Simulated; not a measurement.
# RhAl4Li3Si2, r2SCAN: a self-consistent calculation at fixed positions

Program: an electronic-structure code (development build), plane waves with its own PAW datasets. The cell is a stack of two films. It was generated, and needn't be a real material.

## Input

Lengths are in Å, energies in eV and positions fractional. Keys for the starting density, mixing and convergence are left out.

```yaml
crystal:
  lattice:
    - [4.269426, -0.003285, -0.033816]
    - [2.137558, -3.697933, -0.011159]
    - [-0.083405, -0.016373, 10.341527]
  atoms:
    - { symbol: Rh, position: [0.052778, 0.959749, 0.203526] }
    - { symbol: Al, position: [0.67461, 0.648972, 0.12695] }
    - { symbol: Al, position: [0.302928, 0.329275, 0.290965] }
    - { symbol: Li, position: [0.353093, 0.345739, 0.028759] }
    - { symbol: Al, position: [0.53191, 0.896502, 0.429032] }
    - { symbol: Al, position: [0.757337, 0.386696, 0.742337] }
    - { symbol: Li, position: [0.095232, 0.684564, 0.600387] }
    - { symbol: Li, position: [0.442157, 0.98896, 0.889051] }
    - { symbol: Si, position: [0.714433, 0.326898, 0.484675] }
    - { symbol: Si, position: [0.06107, 0.657727, 0.816786] }
kpoints:
  mp_grid: { grid: [5, 5, 2], shift: [0.5, 0.0, 0.0] }
magnetization:
  spin_polarized: false
scf:
  occupations: { method: fermi_dirac }
  lower_state_search: "off"
hamiltonian:
  pseudopotentials: { kind: paw }
  xc: r2scan
basis:
  ecutwfc: 500
```

## Result

- Free energy: -10469.3922 eV per cell, -1046.9392 eV per atom (its zero depends on the PAW datasets)
- Energy extrapolated to zero smearing: -10469.3469 eV per cell
- Valence electrons: 46
- k-points at the start of the run: 26
- Spin: not polarised

Electrons near each atom are the smooth valence density's integral over a sphere (radii in Å: Rh 1.40, Al 1.40, Li 1.40, Si 1.40). The spheres may overlap, only waves up to 11 Å⁻¹ are summed, and the values aren't ionic charges.

| Atom | Electrons |
|---|---|
| Rh 1 | 16.39 |
| Al 2 | 2.14 |
| Al 3 | 2.43 |
| Li 4 | 2.93 |
| Al 5 | 2.46 |
| Al 6 | 2.10 |
| Li 7 | 3.02 |
| Li 8 | 2.92 |
| Si 9 | 3.50 |
| Si 10 | 3.48 |

Long-wave Fourier components of the smooth valence density, as its integral over the cell times exp(-iG·r), in electrons:

| h k l | d, Å | Re | Im |
|---|---|---|---|
| 0 0 1 | 10.341 | 3.94 | -12.6 |
| 0 0 2 | 5.170 | -10.1 | -6.02 |
| 1 1 0 | 3.699 | 10.3 | 2.21 |
| 0 1 0 | 3.696 | 9.32 | 3.33 |
| 1 0 0 | 3.694 | 9.96 | -5.59 |
| 1 1 -1 | 3.497 | 2.24 | 11.3 |
| 1 0 -1 | 3.496 | 4.23 | 4.85 |
| 0 1 1 | 3.484 | 4.53 | -11.1 |
| 0 1 -1 | 3.477 | 3.40 | 11.1 |
| 1 1 1 | 3.470 | -2.13 | -11.0 |
| 1 0 1 | 3.462 | -2.38 | -12.0 |
| 0 0 3 | 3.447 | -10.9 | 7.69 |
| 1 0 -2 | 3.028 | -8.47 | 10.5 |
| 1 1 -2 | 3.026 | -10.0 | 9.83 |

This state isn't known to be the ground state.
